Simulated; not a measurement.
# Fe2Cl4, r2SCAN: a self-consistent calculation at fixed positions

Program: an electronic-structure code (development build), plane waves with its own PAW datasets. The cell is disordered. It was generated, and needn't be a real material.

## Input

Lengths are in Å, energies in eV and positions fractional. Keys for the starting density, mixing and convergence are left out.

```yaml
crystal:
  lattice:
    - [3.655295, -0.189359, 0.115927]
    - [0.111618, 6.924499, -0.181737]
    - [0.486649, -0.213929, 5.665961]
  atoms:
    - { symbol: Fe, position: [0.037933, 0.514977, 0.205277] }
    - { symbol: Fe, position: [0.479742, 0.165729, 0.356907] }
    - { symbol: Cl, position: [0.312239, 0.504557, 0.688802] }
    - { symbol: Cl, position: [0.011662, 0.916338, 0.062401] }
    - { symbol: Cl, position: [0.574374, 0.874029, 0.700471] }
    - { symbol: Cl, position: [0.772275, 0.242583, 0.834608] }
kpoints:
  mp_grid: { grid: [5, 3, 3], shift: [0.5, 0.5, 0.5] }
magnetization:
  spin_polarized: false
scf:
  occupations: { method: fermi_dirac }
  lower_state_search: "off"
hamiltonian:
  pseudopotentials: { kind: paw }
  xc: r2scan
basis:
  ecutwfc: 500
```

## Result

- Free energy: -13296.8294 eV per cell, -2216.1382 eV per atom (its zero depends on the PAW datasets)
- Energy extrapolated to zero smearing: -13296.6926 eV per cell
- Valence electrons: 60
- k-points at the start of the run: 23
- Spin: not polarised

Electrons near each atom are the smooth valence density's integral over a sphere (radii in Å: Fe 1.40, Cl 1.28). The spheres may overlap, only waves up to 11 Å⁻¹ are summed, and the values aren't ionic charges.

| Atom | Electrons |
|---|---|
| Fe 1 | 14.67 |
| Fe 2 | 14.66 |
| Cl 3 | 6.06 |
| Cl 4 | 6.07 |
| Cl 5 | 6.05 |
| Cl 6 | 6.09 |

Long-wave Fourier components of the smooth valence density, as the integral over the cell of the density times exp(-iG·r), in electrons:

| h k l | d, Å | Re | Im |
|---|---|---|---|
| 0 1 0 | 6.911 | -3.35 | -9.77 |
| 0 0 1 | 5.641 | -0.58 | -11.1 |
| 0 1 -1 | 4.501 | 3.24 | 1.38 |
| 0 1 1 | 4.250 | -8.84 | 10.6 |
| 1 0 0 | 3.635 | -0.78 | -2.56 |
| 0 2 0 | 3.456 | 7.95 | -5.54 |
| 1 -1 0 | 3.256 | -16.7 | -3.44 |
| 1 0 1 | 3.232 | 10.2 | -4.83 |
| 1 1 0 | 3.179 | -13.1 | 16.5 |
| 0 2 -1 | 3.026 | 16.4 | 14.0 |
| 1 -1 1 | 2.997 | -13.5 | 13.6 |
| 1 0 -1 | 2.905 | 19.6 | 8.80 |
| 0 2 1 | 2.873 | -6.03 | 0.22 |
| 1 1 1 | 2.863 | 15.4 | 11.1 |

This state isn't known to be the ground state. Spin polarisation was switched off, and a magnetic state may lie much lower.
